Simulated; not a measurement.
# Se4Gd2Ag2, PBE +U: a self-consistent calculation at fixed positions

Program: an electronic-structure code (development build), plane waves with its own PAW datasets. The cell matches entry 1509364 of the Crystallography Open Database, at 1.010 times its volume per atom.

## Input

Lengths are in Å, energies in eV and positions fractional. Keys for the starting density, mixing and convergence are left out.

```yaml
crystal:
  lattice:
    - [-4.0179561, 4.0179561, 6.24513775]
    - [4.0179561, -4.0179561, 6.24513775]
    - [4.0179561, 4.0179561, -6.24513775]
  atoms:
    - { symbol: Se, position: [0.77, 0.77, 0.0] }
    - { symbol: Se, position: [0.52, 0.02, 0.5] }
    - { symbol: Gd, position: [0.0, 0.0, 0.0], spin: 7, spin_axis: [0.47587, 0.47587, -0.73965] }
    - { symbol: Gd, position: [0.75, 0.25, 0.5], spin: -7, spin_axis: [0.47587, 0.47587, -0.73965] }
    - { symbol: Ag, position: [0.54, 0.54, 0.0] }
    - { symbol: Ag, position: [0.29, 0.79, 0.5] }
    - { symbol: Se, position: [0.23, 0.23, 0.0] }
    - { symbol: Se, position: [0.98, 0.48, 0.5] }
kpoints:
  mp_grid: { grid: [3, 3, 3], shift: [0.5, 0.5, 0.5] }
magnetization:
  noncollinear: true
  spin_orbit: false
scf:
  occupations: { method: fermi_dirac }
hamiltonian:
  pseudopotentials: { kind: paw }
  xc: pbe
  hubbard:
    projectors: all-electron-ortho-atomic
    sites: [{ species: Gd, l: f, u_eff: 6.61 }]
basis:
  ecutwfc: 420
```

## Result

- Free energy: -55721.9462 eV per cell, -6965.2433 eV per atom (its zero depends on the PAW datasets)
- Energy extrapolated to zero smearing: -55721.9423 eV per cell
- Valence electrons: 138
- k-points at the start of the run: 18
- Spin: spinor wavefunctions
- Total spin moment of the cell: about (0.0, 0.0, 0.0) μB

Electrons near each atom are the smooth valence density's integral over a sphere (radii in Å: Se 1.40, Gd 1.40, Ag 1.40). The spheres may overlap, only waves up to 11 Å⁻¹ are summed, and the values aren't ionic charges. The spin moments are the program's own, under a smooth weight round each atom that overlaps its neighbours', so an atom can show some of a neighbour's spin and they needn't add up to the total.

| Atom | Electrons | Spin moment (x, y, z), μB |
|---|---|---|
| Se 1 | 14.84 | 0.00, 0.00, 0.00 |
| Se 2 | 14.84 | 0.00, 0.00, 0.00 |
| Gd 3 | 15.38 | 3.22, 3.22, -5.00 |
| Gd 4 | 15.38 | -3.22, -3.22, 5.00 |
| Ag 5 | 17.68 | 0.00, 0.00, 0.00 |
| Ag 6 | 17.68 | 0.00, 0.00, 0.00 |
| Se 7 | 14.81 | -0.01, -0.01, 0.01 |
| Se 8 | 14.81 | 0.01, 0.01, -0.01 |

Eigenvalues of the Hubbard occupation matrices (spin and orbital together):

- Gd 3 4f: 0.00 0.00 0.00 0.00 0.01 0.01 0.02 1.00 1.00 1.00 1.00 1.00 1.00 1.00
- Gd 4 4f: 0.00 0.00 0.00 0.00 0.01 0.01 0.02 1.00 1.00 1.00 1.00 1.00 1.00 1.00

Long-wave Fourier components of the smooth valence density, as its integral over the cell times exp(-iG·r), in electrons:

| h k l | d, Å | Re | Im |
|---|---|---|---|
| 0 1 0 | 6.758 | 6.60 | 1.91 |
| 0 1 -1 | 6.758 | -1.91 | 6.60 |
| 1 0 0 | 6.758 | -1.91 | 6.60 |
| 1 0 -1 | 6.758 | 6.60 | 1.91 |
| 0 2 -1 | 4.203 | 1.62 | -14.7 |
| 1 1 0 | 4.203 | 1.62 | -14.7 |
| 1 1 -2 | 4.203 | 1.62 | -14.7 |
| 2 0 -1 | 4.203 | 1.62 | -14.7 |
| 1 -1 1 | 4.018 | 106 | 0.00 |
| 1 -1 -1 | 4.018 | 106 | 0.00 |
| 1 2 -2 | 3.697 | 1.97 | 17.6 |
| 1 2 -1 | 3.697 | -17.6 | 1.97 |
| 2 1 -2 | 3.697 | -17.6 | 1.97 |
| 2 1 -1 | 3.697 | 1.97 | 17.6 |

This state isn't known to be the ground state.
